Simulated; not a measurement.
# La2In2Pd4, r2SCAN with spin-orbit coupling: a self-consistent calculation at fixed positions

Program: an electronic-structure code (development build), plane waves with its own PAW datasets. The cell is strained, with displaced atoms. It was generated, and needn't be a real material.

## Input

Lengths are in Å, energies in eV and positions fractional. Keys for the starting density, mixing and convergence are left out.

```yaml
crystal:
  lattice:
    - [2.300561, 3.951169, 0.054626]
    - [-2.419519, 4.01985, 0.042531]
    - [0.02436, 0.112973, 9.420362]
  atoms:
    - { symbol: La, position: [0.318553, 0.33734, 0.253709] }
    - { symbol: La, position: [0.644619, 0.675662, 0.746493] }
    - { symbol: In, position: [0.013655, 0.024292, 0.004257] }
    - { symbol: In, position: [0.034135, 0.988042, 0.491361] }
    - { symbol: Pd, position: [0.32966, 0.356085, 0.560014] }
    - { symbol: Pd, position: [0.642355, 0.678147, 0.087355] }
    - { symbol: Pd, position: [0.31257, 0.346895, 0.918602] }
    - { symbol: Pd, position: [0.664629, 0.685973, 0.423831] }
kpoints:
  mp_grid: { grid: [5, 5, 2], shift: [0.5, 0.0, 0.0] }
magnetization:
  noncollinear: true
  spin_orbit: true
scf:
  occupations: { method: fermi_dirac }
hamiltonian:
  pseudopotentials: { kind: paw_fr }
  xc: r2scan
basis:
  ecutwfc: 500
```

## Result

- Free energy: -51626.0322 eV per cell, -6453.2540 eV per atom (its zero depends on the PAW datasets)
- Energy extrapolated to zero smearing: -51625.9635 eV per cell
- Valence electrons: 120
- k-points at the start of the run: 26
- Spin: spinor wavefunctions, with every site's spin moment under 0.01 μB

Electrons near each atom are the smooth valence density's integral over a sphere (radii in Å: La 1.40, In 1.40, Pd 1.40). The spheres may overlap, only waves up to 11 Å⁻¹ are summed, and the values aren't ionic charges.

| Atom | Electrons |
|---|---|
| La 1 | 8.22 |
| La 2 | 8.16 |
| In 3 | 11.59 |
| In 4 | 11.64 |
| Pd 5 | 17.39 |
| Pd 6 | 17.34 |
| Pd 7 | 17.34 |
| Pd 8 | 17.41 |

Long-wave Fourier components of the smooth valence density, as the integral over the cell of the density times exp(-iG·r), in electrons:

| h k l | d, Å | Re | Im |
|---|---|---|---|
| 0 0 1 | 9.418 | -2.01 | -3.14 |
| 0 0 2 | 4.709 | 40.6 | 2.03 |
| 0 1 0 | 4.114 | -15.8 | 2.53 |
| 1 0 0 | 4.008 | -15.8 | -5.81 |
| 1 1 0 | 3.983 | -14.9 | -3.19 |
| 0 1 1 | 3.780 | 12.7 | -4.20 |
| 0 1 -1 | 3.759 | -11.2 | -0.81 |
| 1 0 1 | 3.711 | 12.7 | 0.89 |
| 1 1 1 | 3.701 | -11.5 | -2.08 |
| 1 0 -1 | 3.666 | -11.3 | -0.95 |
| 1 1 -1 | 3.637 | 12.9 | -4.32 |
| 0 0 3 | 3.139 | -6.63 | -2.88 |
| 0 1 2 | 3.110 | 8.21 | -1.00 |
| 0 1 -2 | 3.086 | 2.64 | -1.94 |

This state isn't known to be the ground state.
